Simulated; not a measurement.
# Fe2Se2, r2SCAN: a self-consistent calculation at fixed positions

Program: an electronic-structure code (development build), plane waves with its own PAW datasets. The cell is a known structure type with other elements put in, at an estimated volume. It was generated, and needn't be a real material.

## Input

Lengths are in Å, energies in eV and positions fractional. Keys for the starting density, mixing and convergence are left out.

```yaml
crystal:
  lattice:
    - [5.44481445, 2.72240723, 2.72240723]
    - [2.72240723, 5.44481445, 2.72240723]
    - [2.72240723, 2.72240723, 5.44481445]
  atoms:
    - { symbol: Fe, position: [0.0, 0.0, 0.0], spin: 4.0 }
    - { symbol: Fe, position: [0.5, 0.5, 0.5], spin: 4.0 }
    - { symbol: Se, position: [0.25, 0.25, 0.25] }
    - { symbol: Se, position: [0.75, 0.75, 0.75] }
kpoints:
  mp_grid: { grid: [6, 6, 6], shift: [0.5, 0.5, 0.5] }
magnetization:
  spin_polarized: true
scf:
  occupations: { method: fermi_dirac }
hamiltonian:
  pseudopotentials: { kind: paw }
  xc: r2scan
basis:
  ecutwfc: 500
```

## Result

- Free energy: -19928.6527 eV per cell, -4982.1632 eV per atom (its zero depends on the PAW datasets)
- Energy extrapolated to zero smearing: -19928.6367 eV per cell
- Valence electrons: 64
- k-points at the start of the run: 108 (the crystal's symmetry wasn't imposed)
- Spin: collinear
- Total spin moment of the cell: about 0.0 μB

Electrons near each atom are the smooth valence density's integral over a sphere (radii in Å: Fe 1.40, Se 1.40). The spheres may overlap, only waves up to 11 Å⁻¹ are summed, and the values aren't ionic charges. The spin moments are the program's own, from other spheres that don't overlap.

| Atom | Electrons | Spin moment, μB |
|---|---|---|
| Fe 1 | 14.96 | 3.44 |
| Fe 2 | 14.96 | -3.45 |
| Se 3 | 15.12 | 0.00 |
| Se 4 | 15.12 | 0.00 |

Long-wave Fourier components of the smooth valence density, as the integral over the cell of the density times exp(-iG·r), in electrons:

| h k l | d, Å | Re | Im |
|---|---|---|---|
| 0 0 1 | 3.283 | -0.05 | 0.00 |
| 0 1 0 | 3.283 | 0.02 | 0.00 |
| 1 0 0 | 3.283 | -0.05 | 0.00 |
| 2 2 2 | 3.144 | 0.71 | 0.00 |
| 0 1 1 | 3.144 | 0.69 | 0.00 |
| 1 0 1 | 3.144 | 0.62 | 0.00 |
| 1 1 0 | 3.144 | 0.77 | 0.00 |
| 1 1 2 | 2.722 | 41.7 | 0.00 |
| 1 2 1 | 2.722 | 41.7 | 0.00 |
| 2 1 1 | 2.722 | 41.8 | 0.00 |
| 1 2 2 | 2.498 | -0.05 | 0.00 |
| 2 1 2 | 2.498 | 0.06 | 0.00 |
| 2 2 1 | 2.498 | 0.10 | 0.00 |
| 3 3 3 | 2.096 | 0.08 | 0.00 |

This state isn't known to be the ground state.
